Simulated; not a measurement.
# Br4PdNa2, PBE: a self-consistent calculation at fixed positions

Program: an electronic-structure code (development build), plane waves with its own PAW datasets. The cell is a known structure type with other elements put in, then strained and with its atoms displaced. It was generated, and needn't be a real material.

## Input

Lengths are in Å, energies in eV and positions fractional. Keys for the starting density, mixing and convergence are left out.

```yaml
crystal:
  lattice:
    - [6.858974, -0.053179, -0.00484]
    - [-0.053179, 6.89619, -0.023284]
    - [-0.002815, -0.013542, 3.874503]
  atoms:
    - { symbol: Br, position: [0.241433, 0.243163, 0.993811] }
    - { symbol: Br, position: [0.77543, 0.218738, 0.005551] }
    - { symbol: Br, position: [0.766065, 0.766077, 0.018077] }
    - { symbol: Br, position: [0.231367, 0.77058, 0.98567] }
    - { symbol: Pd, position: [0.99953, 0.000397, 0.983894] }
    - { symbol: Na, position: [0.480805, 0.001935, 0.524075] }
    - { symbol: Na, position: [0.00763, 0.511168, 0.490324] }
kpoints:
  mp_grid: { grid: [3, 3, 5], shift: [0.5, 0.5, 0.0] }
magnetization:
  spin_polarized: false
scf:
  occupations: { method: fermi_dirac }
  lower_state_search: "off"
hamiltonian:
  pseudopotentials: { kind: paw }
  xc: pbe
basis:
  ecutwfc: 420
```

## Result

- Free energy: -21084.2126 eV per cell, -3012.0304 eV per atom (its zero depends on the PAW datasets)
- Energy extrapolated to zero smearing: -21084.2124 eV per cell
- Valence electrons: 64
- k-points at the start of the run: 23
- Spin: not polarised

Electrons near each atom are the smooth valence density's integral over a sphere (radii in Å: Br 1.40, Pd 1.40, Na 1.40). The spheres may overlap, only waves up to 11 Å⁻¹ are summed, and the values aren't ionic charges.

| Atom | Electrons |
|---|---|
| Br 1 | 6.23 |
| Br 2 | 6.39 |
| Br 3 | 6.28 |
| Br 4 | 6.31 |
| Pd 5 | 17.96 |
| Na 6 | 8.20 |
| Na 7 | 8.19 |

Long-wave Fourier components of the smooth valence density, as its integral over the cell times exp(-iG·r), in electrons:

| h k l | d, Å | Re | Im |
|---|---|---|---|
| 0 1 0 | 6.895 | 19.2 | 0.47 |
| 1 0 0 | 6.858 | 19.0 | -1.39 |
| 1 -1 0 | 4.901 | 0.13 | -0.53 |
| 1 1 0 | 4.825 | -0.21 | 0.73 |
| 0 0 1 | 3.874 | 15.6 | 1.96 |
| 0 2 0 | 3.448 | 12.7 | -1.27 |
| 2 0 0 | 3.429 | 12.5 | 1.72 |
| 0 1 -1 | 3.388 | 14.1 | -3.16 |
| 1 0 -1 | 3.376 | 12.8 | 1.37 |
| 1 0 1 | 3.371 | 14.9 | 0.91 |
| 0 1 1 | 3.368 | 14.3 | 2.27 |
| 1 -2 0 | 3.100 | 9.68 | 0.00 |
| 2 -1 0 | 3.090 | 9.64 | 2.15 |
| 1 2 0 | 3.061 | 11.6 | -1.77 |

This state isn't known to be the ground state.
